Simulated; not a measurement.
# MnI2, HSE06: a self-consistent calculation at fixed positions

Program: an electronic-structure code (development build), plane waves with its own PAW datasets. The cell matches entry 9009110 of the Crystallography Open Database, at 1.022 times its volume per atom.

## Input

Lengths are in Å, energies in eV and positions fractional. Keys for the starting density, mixing and convergence are left out.

```yaml
crystal:
  lattice:
    - [4.189885, 0.0, 0.0]
    - [-2.094943, 3.628552, 0.0]
    - [0.0, 0.0, 6.868995]
  atoms:
    - { symbol: Mn, position: [0.0, 0.0, 0.0] }
    - { symbol: I, position: [0.33333, 0.66667, 0.25] }
    - { symbol: I, position: [0.66667, 0.33333, 0.75] }
kpoints:
  mp_grid: { grid: [3, 3, 2], shift: [0, 0, 0] }
magnetization:
  spin_polarized: false
scf:
  occupations: { method: cold, width: 0.0904 }
hamiltonian:
  pseudopotentials: { kind: paw }
  xc: hse06
basis:
  ecutwfc: 420
```

## Result

The hybrid ran on the mesh above. Its free energy and density were then corrected to a 5×5×3 mesh, by adding the change that a PBE run showed between the two meshes.

- Free energy: -18930.8232 eV per cell, -6310.2744 eV per atom (its zero depends on the PAW datasets)
- Valence electrons: 49
- k-points at the start of the run: 6
- Spin: not polarised

Electrons near each atom are the smooth valence density's integral over a sphere (radii in Å: Mn 1.40, I 1.40). The spheres may overlap, only waves up to 11 Å⁻¹ are summed, and the values aren't ionic charges.

| Atom | Electrons |
|---|---|
| Mn 1 | 13.79 |
| I 2 | 15.05 |
| I 3 | 15.05 |

Long-wave Fourier components of the smooth valence density, as its integral over the cell times exp(-iG·r), in electrons:

| h k l | d, Å | Re | Im |
|---|---|---|---|
| 0 0 1 | 6.869 | 13.7 | 0.00 |
| 1 -1 0 | 3.628 | -0.29 | 0.00 |
| 0 1 0 | 3.628 | -0.29 | 0.00 |
| 1 0 0 | 3.628 | -0.29 | 0.00 |
| 0 0 2 | 3.434 | -11.4 | 0.00 |
| 1 0 1 | 3.208 | -7.81 | 0.00 |
| 1 0 -1 | 3.208 | 29.1 | 0.00 |
| 1 -1 1 | 3.208 | 29.1 | 0.00 |
| 1 -1 -1 | 3.208 | -7.81 | 0.00 |
| 0 1 1 | 3.208 | 29.1 | 0.00 |
| 0 1 -1 | 3.208 | -7.81 | 0.00 |
| 1 -1 2 | 2.494 | 17.5 | 0.00 |
| 1 -1 -2 | 2.494 | 17.5 | 0.00 |
| 0 1 2 | 2.494 | 17.5 | 0.00 |

This state isn't known to be the ground state.
